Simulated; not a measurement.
# YBRh3, a composed functional: a self-consistent calculation at fixed positions

Program: an electronic-structure code (development build), plane waves with its own PAW datasets. The cell is a known structure type with other elements put in, at an estimated volume. It was generated, and needn't be a real material.

## Input

Lengths are in Å, energies in eV and positions fractional. Keys for the starting density, mixing and convergence are left out.

```yaml
crystal:
  lattice:
    - [4.047711, 0.0, 0.0]
    - [0.0, 4.047711, 0.0]
    - [0.0, 0.0, 4.047711]
  atoms:
    - { symbol: "Y", position: [0.0, 0.0, 0.0] }
    - { symbol: B, position: [0.5, 0.5, 0.5] }
    - { symbol: Rh, position: [0.0, 0.5, 0.5] }
    - { symbol: Rh, position: [0.5, 0.0, 0.5] }
    - { symbol: Rh, position: [0.5, 0.5, 0.0] }
kpoints:
  mp_grid: { grid: [3, 3, 3], shift: [0, 0, 0] }
magnetization:
  spin_polarized: false
scf:
  occupations: { method: gaussian, width: 0.0893 }
hamiltonian:
  pseudopotentials: { kind: paw }
  xc:
    exchange: hjs_pbesol
    correlation: pbesol
    exx: { coeff: 0.298, omega: 0.221 }
basis:
  ecutwfc: 420
```

## Result

The hybrid ran on the mesh above. Its free energy and density were then corrected to a 5×5×5 mesh, by adding the change that a PBEsol run showed between the two meshes.

- Free energy: -23060.0971 eV per cell, -4612.0194 eV per atom (its zero depends on the PAW datasets)
- Valence electrons: 65
- k-points at the start of the run: 4
- Spin: not polarised

Electrons near each atom are the smooth valence density's integral over a sphere (radii in Å: Y 1.40, B 1.15, Rh 1.40). The spheres may overlap, only waves up to 11 Å⁻¹ are summed, and the values aren't ionic charges.

| Atom | Electrons |
|---|---|
| Y 1 | 9.09 |
| B 2 | 3.78 |
| Rh 3 | 16.77 |
| Rh 4 | 16.77 |
| Rh 5 | 16.77 |

Long-wave Fourier components of the smooth valence density, as its integral over the cell times exp(-iG·r), in electrons:

| h k l | d, Å | Re | Im |
|---|---|---|---|
| 0 0 1 | 4.048 | -7.96 | 0.00 |
| 0 1 0 | 4.048 | -7.96 | 0.00 |
| 1 0 0 | 4.048 | -7.96 | 0.00 |
| 0 1 1 | 2.862 | -4.14 | 0.00 |
| 0 1 -1 | 2.862 | -4.14 | 0.00 |
| 1 0 1 | 2.862 | -4.14 | 0.00 |
| 1 0 -1 | 2.862 | -4.14 | 0.00 |
| 1 1 0 | 2.862 | -4.14 | 0.00 |
| 1 -1 0 | 2.862 | -4.14 | 0.00 |
| 1 1 1 | 2.337 | 27.6 | 0.00 |
| 1 1 -1 | 2.337 | 27.6 | 0.00 |
| 1 -1 1 | 2.337 | 27.6 | 0.00 |
| 1 -1 -1 | 2.337 | 27.6 | 0.00 |
| 0 0 2 | 2.024 | 23.7 | 0.00 |

This state isn't known to be the ground state.
